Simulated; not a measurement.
# P8C2, r2SCAN: a self-consistent calculation at fixed positions

Program: an electronic-structure code (development build), plane waves with its own PAW datasets. The cell is a known structure type with other elements put in, at an estimated volume. It was generated, and needn't be a real material.

## Input

Lengths are in Å, energies in eV and positions fractional. Keys for the starting density, mixing and convergence are left out.

```yaml
crystal:
  lattice:
    - [0.0, 4.985412, 0.0]
    - [4.867124, -2.492706, 0.0]
    - [0.086795, 2.492706, -8.436991]
  atoms:
    - { symbol: P, position: [0.252, 0.816, 0.606] }
    - { symbol: P, position: [0.042, 0.684, 0.894] }
    - { symbol: P, position: [0.748, 0.184, 0.394] }
    - { symbol: P, position: [0.958, 0.316, 0.106] }
    - { symbol: C, position: [0.323, 0.75, 0.75] }
    - { symbol: C, position: [0.677, 0.25, 0.25] }
    - { symbol: P, position: [0.394, 0.502, 0.714] }
    - { symbol: P, position: [0.606, 0.998, 0.786] }
    - { symbol: P, position: [0.606, 0.498, 0.286] }
    - { symbol: P, position: [0.394, 0.002, 0.214] }
kpoints:
  mp_grid: { grid: [4, 4, 2], shift: [0.5, 0.5, 0.0] }
magnetization:
  spin_polarized: false
scf:
  occupations: { method: fermi_dirac, width: 0.0737 }
  lower_state_search: "off"
hamiltonian:
  pseudopotentials: { kind: paw }
  xc: r2scan
basis:
  ecutwfc: 500
```

## Result

- Free energy: -6552.6424 eV per cell, -655.2642 eV per atom (its zero depends on the PAW datasets)
- Energy extrapolated to zero smearing: -6552.5977 eV per cell
- Valence electrons: 48
- k-points at the start of the run: 16
- Spin: not polarised

Electrons near each atom are the smooth valence density's integral over a sphere (radii in Å: P 1.39, C 1.06). The spheres may overlap, only waves up to 11 Å⁻¹ are summed, and the values aren't ionic charges.

| Atom | Electrons |
|---|---|
| P 1 | 5.23 |
| P 2 | 5.23 |
| P 3 | 5.23 |
| P 4 | 5.23 |
| C 5 | 5.80 |
| C 6 | 5.80 |
| P 7 | 5.18 |
| P 8 | 5.18 |
| P 9 | 5.18 |
| P 10 | 5.18 |

Long-wave Fourier components of the smooth valence density, as its integral over the cell times exp(-iG·r), in electrons:

| h k l | d, Å | Re | Im |
|---|---|---|---|
| 1 0 1 | 4.296 | 14.6 | 0.00 |
| 1 -1 0 | 4.296 | -14.6 | 0.00 |
| 1 0 0 | 4.286 | -6.29 | 0.00 |
| 1 -1 1 | 4.286 | -6.29 | 0.00 |
| 0 1 1 | 4.235 | -13.9 | 0.00 |
| 0 0 2 | 4.218 | -13.8 | 0.00 |
| 0 1 -1 | 4.197 | 11.9 | 0.00 |
| 1 0 2 | 3.492 | 4.11 | 0.00 |
| 1 -1 -1 | 3.492 | 4.12 | 0.00 |
| 1 0 -1 | 3.476 | -5.01 | 0.00 |
| 1 -1 2 | 3.476 | 5.01 | 0.00 |
| 1 0 3 | 2.692 | -2.12 | 0.00 |
| 1 -1 -2 | 2.692 | 2.12 | 0.00 |
| 1 1 1 | 2.688 | -5.05 | 0.00 |

This state isn't known to be the ground state.
